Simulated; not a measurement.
# Mn2K2F6, a composed functional: a self-consistent calculation at fixed positions

Program: an electronic-structure code (development build), plane waves with its own PAW datasets. The cell is a known structure type with other elements put in, at an estimated volume. It was generated, and needn't be a real material.

## Input

Lengths are in Å, energies in eV and positions fractional. Keys for the starting density, mixing and convergence are left out.

```yaml
crystal:
  lattice:
    - [3.052713, 5.28745, 0.0]
    - [-3.052713, 5.28745, 0.0]
    - [0.0, 0.0, 5.115595]
  atoms:
    - { symbol: Mn, position: [0.0, 0.0, 0.0] }
    - { symbol: Mn, position: [0.0, 0.0, 0.5] }
    - { symbol: K, position: [0.3333, 0.3334, 0.75] }
    - { symbol: K, position: [0.6666, 0.6667, 0.25] }
    - { symbol: F, position: [0.8569, 0.8569, 0.25] }
    - { symbol: F, position: [0.1431, 0.7138, 0.75] }
    - { symbol: F, position: [0.2862, 0.8569, 0.25] }
    - { symbol: F, position: [0.1431, 0.1431, 0.75] }
    - { symbol: F, position: [0.8569, 0.2862, 0.25] }
    - { symbol: F, position: [0.7138, 0.1431, 0.75] }
kpoints:
  mp_grid: { grid: [4, 4, 4], shift: [0.0, 0.0, 0.0] }
magnetization:
  spin_polarized: false
scf:
  occupations: { method: fermi_dirac }
  lower_state_search: "off"
hamiltonian:
  pseudopotentials: { kind: paw }
  xc:
    exchange: { pbe: { weight: 1.0, kappa: 0.968, mu: 0.1691 } }
    correlation: pbe
basis:
  ecutwfc: 420
```

## Result

- Free energy: -15638.8342 eV per cell, -1563.8834 eV per atom (its zero depends on the PAW datasets)
- Energy extrapolated to zero smearing: -15638.6956 eV per cell
- Valence electrons: 90
- k-points at the start of the run: 21
- Spin: not polarised

Electrons near each atom are the smooth valence density's integral over a sphere (radii in Å: Mn 1.40, K 1.40, F 0.96). The spheres may overlap, only waves up to 11 Å⁻¹ are summed, and the values aren't ionic charges.

| Atom | Electrons |
|---|---|
| Mn 1 | 15.23 |
| Mn 2 | 15.23 |
| K 3 | 8.48 |
| K 4 | 8.48 |
| F 5 | 6.78 |
| F 6 | 6.78 |
| F 7 | 6.78 |
| F 8 | 6.78 |
| F 9 | 6.78 |
| F 10 | 6.78 |

Long-wave Fourier components of the smooth valence density, as the integral over the cell of the density times exp(-iG·r), in electrons:

| h k l | d, Å | Re | Im |
|---|---|---|---|
| 0 1 0 | 5.287 | 32.2 | 0.00 |
| 1 0 0 | 5.287 | 32.2 | 0.00 |
| 1 1 0 | 5.287 | 32.2 | 0.00 |
| 0 1 1 | 3.676 | 17.6 | 0.00 |
| 0 1 -1 | 3.676 | -17.6 | 0.00 |
| 1 0 1 | 3.676 | 17.6 | 0.00 |
| 1 0 -1 | 3.676 | -17.6 | 0.00 |
| 1 1 1 | 3.676 | -17.6 | 0.00 |
| 1 1 -1 | 3.676 | 17.6 | 0.00 |
| 1 -1 0 | 3.053 | 22.3 | 0.01 |
| 1 2 0 | 3.053 | 22.3 | 0.00 |
| 2 1 0 | 3.053 | 22.3 | 0.00 |
| 0 2 0 | 2.644 | 0.88 | 0.00 |
| 2 0 0 | 2.644 | 0.88 | 0.00 |

This state isn't known to be the ground state. Spin polarisation was switched off, and a magnetic state may lie much lower.
